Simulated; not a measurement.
# Ge4YNi2, PBE with spin-orbit coupling: a self-consistent calculation at fixed positions

Program: an electronic-structure code (development build), plane waves with its own PAW datasets. The cell is a crystal's, with a point defect. It was generated, and needn't be a real material.

## Input

Lengths are in Å, energies in eV and positions fractional. Keys for the starting density, mixing and convergence are left out.

```yaml
crystal:
  lattice:
    - [4.099779, 0.177663, -0.099386]
    - [1.6988, -8.046772, -0.014249]
    - [0.098479, 0.017772, -3.954996]
  atoms:
    - { symbol: Ge, position: [0.503869, 0.078497, 0.738143] }
    - { symbol: Ge, position: [0.537376, 0.91187, 0.248081] }
    - { symbol: "Y", position: [0.102984, 0.778489, 0.762602] }
    - { symbol: Ge, position: [0.768951, 0.497845, 0.731632] }
    - { symbol: Ge, position: [0.236238, 0.504672, 0.221907] }
    - { symbol: Ni, position: [0.302814, 0.371692, 0.748551], spin: 2, spin_axis: [0.02489, 0.00449, -0.99968] }
    - { symbol: Ni, position: [0.64636, 0.646196, 0.252716], spin: 2, spin_axis: [0.02489, 0.00449, -0.99968] }
kpoints:
  mp_grid: { grid: [5, 3, 5], shift: [0.5, 0.0, 0.5] }
magnetization:
  noncollinear: true
  spin_orbit: true
scf:
  occupations: { method: fermi_dirac }
hamiltonian:
  pseudopotentials: { kind: paw_fr }
  xc: pbe
basis:
  ecutwfc: 420
```

## Result

- Free energy: -32710.8564 eV per cell, -4672.9795 eV per atom (its zero depends on the PAW datasets)
- Energy extrapolated to zero smearing: -32710.8043 eV per cell
- Valence electrons: 103
- k-points at the start of the run: 75
- Spin: spinor wavefunctions, with every site's spin moment under 0.01 μB

Electrons near each atom are the smooth valence density's integral over a sphere (radii in Å: Ge 1.40, Y 1.40, Ni 1.38). The spheres may overlap, only waves up to 11 Å⁻¹ are summed, and the values aren't ionic charges.

| Atom | Electrons |
|---|---|
| Ge 1 | 12.97 |
| Ge 2 | 13.37 |
| Y 3 | 8.96 |
| Ge 4 | 13.33 |
| Ge 5 | 13.47 |
| Ni 6 | 18.07 |
| Ni 7 | 18.31 |

Long-wave Fourier components of the smooth valence density, as its integral over the cell times exp(-iG·r), in electrons:

| h k l | d, Å | Re | Im |
|---|---|---|---|
| 0 1 0 | 8.113 | -24.2 | 11.7 |
| 0 2 0 | 4.056 | 22.1 | 3.23 |
| 1 0 0 | 4.044 | -28.4 | -3.66 |
| 0 0 1 | 3.951 | 0.14 | 6.79 |
| 1 1 0 | 3.883 | -27.6 | 5.42 |
| 0 1 -1 | 3.560 | -28.0 | 0.90 |
| 0 1 1 | 3.545 | 26.1 | 0.86 |
| 1 -1 0 | 3.403 | 5.74 | 3.46 |
| 1 2 0 | 3.132 | 12.8 | 6.49 |
| 1 0 1 | 2.899 | 10.8 | 4.81 |
| 0 2 -1 | 2.838 | 12.3 | 1.29 |
| 1 1 1 | 2.834 | -16.1 | 4.08 |
| 0 2 1 | 2.822 | -12.4 | 0.34 |
| 1 0 -1 | 2.759 | -8.28 | -10.5 |

This state isn't known to be the ground state.
